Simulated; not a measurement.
# Ge6Co6Rh, r2SCAN: a self-consistent calculation at fixed positions

Program: an electronic-structure code (development build), plane waves with its own PAW datasets. The cell is disordered. It was generated, and needn't be a real material.

## Input

Lengths are in Å, energies in eV and positions fractional. Keys for the starting density, mixing and convergence are left out.

```yaml
crystal:
  lattice:
    - [5.482921, -0.241631, 1.603407]
    - [-0.043153, 5.386542, 0.727339]
    - [0.239519, 0.699179, 6.040557]
  atoms:
    - { symbol: Ge, position: [0.847762, 0.45918, 0.911761] }
    - { symbol: Ge, position: [0.036286, 0.996524, 0.460232] }
    - { symbol: Co, position: [0.545919, 0.39574, 0.731768] }
    - { symbol: Co, position: [0.799062, 0.441005, 0.32247] }
    - { symbol: Co, position: [0.213872, 0.82867, 0.782371] }
    - { symbol: Co, position: [0.610211, 0.047502, 0.543794] }
    - { symbol: Co, position: [0.466931, 0.433275, 0.202558] }
    - { symbol: Co, position: [0.127004, 0.662177, 0.294246] }
    - { symbol: Ge, position: [0.764131, 0.875142, 0.854135] }
    - { symbol: Ge, position: [0.388516, 0.007871, 0.029451] }
    - { symbol: Rh, position: [0.1711, 0.304319, 0.629595] }
    - { symbol: Ge, position: [0.461614, 0.770273, 0.386917] }
    - { symbol: Ge, position: [0.165672, 0.35384, 0.053244] }
kpoints:
  mp_grid: { grid: [4, 4, 3], shift: [0.0, 0.5, 0.5] }
magnetization:
  spin_polarized: false
scf:
  occupations: { method: fermi_dirac }
  lower_state_search: "off"
hamiltonian:
  pseudopotentials: { kind: paw }
  xc: r2scan
basis:
  ecutwfc: 500
```

## Result

- Free energy: -63013.5255 eV per cell, -4847.1943 eV per atom (its zero depends on the PAW datasets)
- Energy extrapolated to zero smearing: -63013.3054 eV per cell
- Valence electrons: 203
- k-points at the start of the run: 24
- Spin: not polarised

Electrons near each atom are the smooth valence density's integral over a sphere (radii in Å: Ge 1.40, Co 1.39, Rh 1.40). The spheres may overlap, only waves up to 11 Å⁻¹ are summed, and the values aren't ionic charges.

| Atom | Electrons |
|---|---|
| Ge 1 | 13.62 |
| Ge 2 | 13.48 |
| Co 3 | 16.89 |
| Co 4 | 17.20 |
| Co 5 | 16.88 |
| Co 6 | 17.06 |
| Co 7 | 17.16 |
| Co 8 | 17.38 |
| Ge 9 | 13.43 |
| Ge 10 | 13.61 |
| Rh 11 | 16.53 |
| Ge 12 | 13.46 |
| Ge 13 | 13.73 |

Long-wave Fourier components of the smooth valence density, as its integral over the cell times exp(-iG·r), in electrons:

| h k l | d, Å | Re | Im |
|---|---|---|---|
| 0 0 1 | 5.580 | -9.74 | 0.76 |
| 1 0 0 | 5.409 | -10.8 | -15.1 |
| 0 1 0 | 5.244 | -16.0 | -5.17 |
| 1 0 1 | 4.723 | -5.25 | -6.05 |
| 0 1 1 | 4.450 | -7.79 | 23.4 |
| 1 -1 0 | 3.960 | -12.8 | -12.7 |
| 1 1 1 | 3.780 | -22.4 | -10.7 |
| 1 1 0 | 3.596 | 3.90 | -1.05 |
| 0 1 -1 | 3.400 | -20.9 | -25.2 |
| 1 0 -1 | 3.375 | 5.68 | -4.40 |
| 1 -1 1 | 3.290 | 4.85 | -1.20 |
| 1 -1 -1 | 3.172 | -0.36 | -20.6 |
| 1 0 2 | 2.890 | -18.6 | 22.9 |
| 2 0 1 | 2.818 | -3.78 | 8.76 |

This state isn't known to be the ground state.
